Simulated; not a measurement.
# Se2TbRb, r2SCAN: a self-consistent calculation at fixed positions

Program: an electronic-structure code (development build), plane waves with its own PAW datasets. The cell is a slab in vacuum. It was generated, and needn't be a real material.

## Input

Lengths are in Å, energies in eV and positions fractional. Keys for the starting density, mixing and convergence are left out.

```yaml
crystal:
  lattice:
    - [4.197705, 0.0, 0.0]
    - [-0.008869, 8.415457, 0.0]
    - [0.0, 0.0, 17.053006]
  atoms:
    - { symbol: Se, position: [0.844047, 0.600591, 0.155265] }
    - { symbol: Se, position: [0.358373, 0.211527, 0.159833] }
    - { symbol: Tb, position: [0.360072, 0.442444, 0.055176], spin: 6.0 }
    - { symbol: Rb, position: [0.898665, 0.950798, 0.053126] }
kpoints:
  mp_grid: { grid: [4, 2, 1], shift: [0.0, 0.0, 0.0] }
magnetization:
  spin_polarized: true
scf:
  occupations: { method: gaussian, width: 0.015 }
hamiltonian:
  pseudopotentials: { kind: paw }
  xc: r2scan
basis:
  ecutwfc: 500
```

## Result

- Free energy: -24193.5485 eV per cell, -6048.3871 eV per atom (its zero depends on the PAW datasets)
- Energy extrapolated to zero smearing: -24193.5485 eV per cell
- Valence electrons: 60
- k-points at the start of the run: 6
- Spin: collinear
- Total spin moment of the cell: about 6.0 μB

Electrons near each atom are the smooth valence density's integral over a sphere (radii in Å: Se 1.40, Tb 1.40, Rb 1.40). The spheres may overlap, only waves up to 11 Å⁻¹ are summed, and the values aren't ionic charges. The spin moments are the program's own, from other spheres that don't overlap.

| Atom | Electrons | Spin moment, μB |
|---|---|---|
| Se 1 | 14.86 | -0.08 |
| Se 2 | 14.90 | -0.20 |
| Tb 3 | 16.67 | 5.95 |
| Rb 4 | 7.45 | 0.00 |

Long-wave Fourier components of the smooth valence density, as the integral over the cell of the density times exp(-iG·r), in electrons:

| h k l | d, Å | Re | Im |
|---|---|---|---|
| 0 0 1 | 17.053 | 42.9 | -35.9 |
| 0 0 2 | 8.527 | 7.24 | -44.2 |
| 0 1 0 | 8.415 | -17.5 | -9.61 |
| 0 1 1 | 7.547 | -19.3 | 3.70 |
| 0 1 -1 | 7.547 | -6.73 | -16.4 |
| 0 1 2 | 5.989 | -10.6 | 13.3 |
| 0 1 -2 | 5.989 | 3.70 | -13.1 |
| 0 0 3 | 5.684 | -16.6 | -24.7 |
| 0 1 3 | 4.710 | 0.79 | 12.6 |
| 0 1 -3 | 4.710 | 6.70 | -5.30 |
| 0 0 4 | 4.263 | -14.2 | -1.00 |
| 0 2 0 | 4.208 | 7.58 | -5.95 |
| 1 0 0 | 4.198 | -5.24 | -6.66 |
| 0 2 1 | 4.085 | -0.87 | 2.83 |

This state isn't known to be the ground state. An open f shell has many self-consistent states, and a run often ends in a higher one.
